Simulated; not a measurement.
# Se4Tl2Fe, PBE: a self-consistent calculation at fixed positions

Program: an electronic-structure code (development build), plane waves with its own PAW datasets. The cell is a crystal's, with a point defect. It was generated, and needn't be a real material.

## Input

Lengths are in Å, energies in eV and positions fractional. Keys for the starting density, mixing and convergence are left out.

```yaml
crystal:
  lattice:
    - [0.096003, 5.542587, 0.047444]
    - [5.779297, -2.666608, 0.043902]
    - [3.196175, 0.004517, -6.151299]
  atoms:
    - { symbol: Se, position: [0.52676, 0.061446, 0.715182] }
    - { symbol: Se, position: [0.469224, 0.934962, 0.290526] }
    - { symbol: Tl, position: [0.16892, 0.355697, 0.367046] }
    - { symbol: Tl, position: [0.84794, 0.663097, 0.625866] }
    - { symbol: Fe, position: [0.240125, 0.993584, 0.005866] }
    - { symbol: Se, position: [0.165951, 0.354941, 0.901863] }
    - { symbol: Se, position: [0.812721, 0.641078, 0.087323] }
kpoints:
  mp_grid: { grid: [4, 4, 3], shift: [0.5, 0.5, 0.5] }
magnetization:
  spin_polarized: false
scf:
  occupations: { method: fermi_dirac, width: 0.0459 }
  lower_state_search: "off"
hamiltonian:
  pseudopotentials: { kind: paw }
  xc: pbe
basis:
  ecutwfc: 420
```

## Result

- Free energy: -49245.3653 eV per cell, -7035.0522 eV per atom (its zero depends on the PAW datasets)
- Energy extrapolated to zero smearing: -49245.3417 eV per cell
- Valence electrons: 106
- k-points at the start of the run: 24
- Spin: not polarised

Electrons near each atom are the smooth valence density's integral over a sphere (radii in Å: Se 1.40, Tl 1.40, Fe 1.40). The spheres may overlap, only waves up to 11 Å⁻¹ are summed, and the values aren't ionic charges.

| Atom | Electrons |
|---|---|
| Se 1 | 14.81 |
| Se 2 | 14.82 |
| Tl 3 | 11.13 |
| Tl 4 | 11.13 |
| Fe 5 | 15.71 |
| Se 6 | 14.84 |
| Se 7 | 14.81 |

Long-wave Fourier components of the smooth valence density, as its integral over the cell times exp(-iG·r), in electrons:

| h k l | d, Å | Re | Im |
|---|---|---|---|
| 0 0 1 | 6.187 | 17.0 | 0.07 |
| 0 1 1 | 5.339 | 11.9 | 0.07 |
| 0 1 0 | 5.199 | 10.8 | 1.32 |
| 1 0 0 | 4.970 | -3.27 | -14.0 |
| 1 -1 0 | 4.811 | -6.95 | -13.1 |
| 1 0 1 | 4.321 | 6.09 | -10.5 |
| 1 -1 -1 | 4.290 | 6.19 | -12.5 |
| 1 0 -1 | 3.543 | 12.0 | -12.3 |
| 1 -1 1 | 3.444 | 13.0 | -12.4 |
| 0 1 2 | 3.422 | 13.1 | 0.87 |
| 0 1 -1 | 3.312 | -8.56 | -0.23 |
| 1 1 1 | 3.214 | -17.2 | -15.1 |
| 1 -2 -1 | 3.116 | -17.1 | -11.3 |
| 0 0 2 | 3.094 | -0.22 | 0.43 |

This state isn't known to be the ground state.
